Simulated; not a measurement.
# PaNa3F8, r2SCAN with spin-orbit coupling: a self-consistent calculation at fixed positions

Program: an electronic-structure code (development build), plane waves with its own PAW datasets. The cell matches entry 1527191 of the Crystallography Open Database, at 1.030 times its volume per atom.

## Input

Lengths are in Å, energies in eV and positions fractional. Keys for the starting density, mixing and convergence are left out.

```yaml
crystal:
  lattice:
    - [0.0, 5.546997, 0.0]
    - [5.546997, 0.0, 0.0]
    - [2.773498, 2.773498, -5.538918]
  atoms:
    - { symbol: Pa, position: [0.0, 0.0, 0.0] }
    - { symbol: Na, position: [0.75, 0.25, 0.5] }
    - { symbol: Na, position: [0.25, 0.75, 0.5] }
    - { symbol: F, position: [0.3489, 0.3489, 0.7748] }
    - { symbol: F, position: [0.3489, 0.8763, 0.7748] }
    - { symbol: F, position: [0.8763, 0.8763, 0.7748] }
    - { symbol: F, position: [0.8763, 0.3489, 0.7748] }
    - { symbol: F, position: [0.6511, 0.1237, 0.2252] }
    - { symbol: F, position: [0.6511, 0.6511, 0.2252] }
    - { symbol: F, position: [0.1237, 0.6511, 0.2252] }
    - { symbol: F, position: [0.1237, 0.1237, 0.2252] }
    - { symbol: Na, position: [0.5, 0.5, 0.0] }
kpoints:
  mp_grid: { grid: [4, 4, 3], shift: [0.5, 0.5, 0.5] }
magnetization:
  noncollinear: true
  spin_orbit: true
scf:
  occupations: { method: fermi_dirac, width: 0.0609 }
hamiltonian:
  pseudopotentials: { kind: paw_fr }
  xc: r2scan
basis:
  ecutwfc: 500
```

## Result

- Free energy: -24590.5164 eV per cell, -2049.2097 eV per atom (its zero depends on the PAW datasets)
- Energy extrapolated to zero smearing: -24590.5164 eV per cell
- Valence electrons: 96
- k-points at the start of the run: 16
- Spin: spinor wavefunctions, with every site's spin moment under 0.01 μB

Electrons near each atom are the smooth valence density's integral over a sphere (radii in Å: Pa 1.40, Na 1.40, F 0.96). The spheres may overlap, only waves up to 11 Å⁻¹ are summed, and the values aren't ionic charges.

| Atom | Electrons |
|---|---|
| Pa 1 | 9.61 |
| Na 2 | 8.24 |
| Na 3 | 8.24 |
| F 4 | 6.75 |
| F 5 | 6.75 |
| F 6 | 6.75 |
| F 7 | 6.75 |
| F 8 | 6.75 |
| F 9 | 6.75 |
| F 10 | 6.75 |
| F 11 | 6.75 |
| Na 12 | 8.30 |

Long-wave Fourier components of the smooth valence density, as its integral over the cell times exp(-iG·r), in electrons:

| h k l | d, Å | Re | Im |
|---|---|---|---|
| 0 0 1 | 5.539 | 9.26 | 0.00 |
| 0 1 0 | 4.960 | 3.88 | 0.00 |
| 0 1 1 | 4.960 | 3.88 | 0.00 |
| 1 0 0 | 4.960 | 3.88 | 0.00 |
| 1 0 1 | 4.960 | 3.88 | 0.00 |
| 1 1 1 | 3.922 | -0.34 | 0.00 |
| 1 -1 0 | 3.922 | -0.34 | 0.00 |
| 1 1 0 | 3.201 | 25.7 | 0.00 |
| 1 1 2 | 3.201 | 25.7 | 0.00 |
| 1 -1 1 | 3.201 | 25.7 | 0.00 |
| 1 -1 -1 | 3.201 | 25.7 | 0.00 |
| 0 1 2 | 3.074 | -4.00 | 0.00 |
| 0 1 -1 | 3.074 | -4.00 | 0.00 |
| 1 0 2 | 3.074 | -4.00 | 0.00 |

This state isn't known to be the ground state.
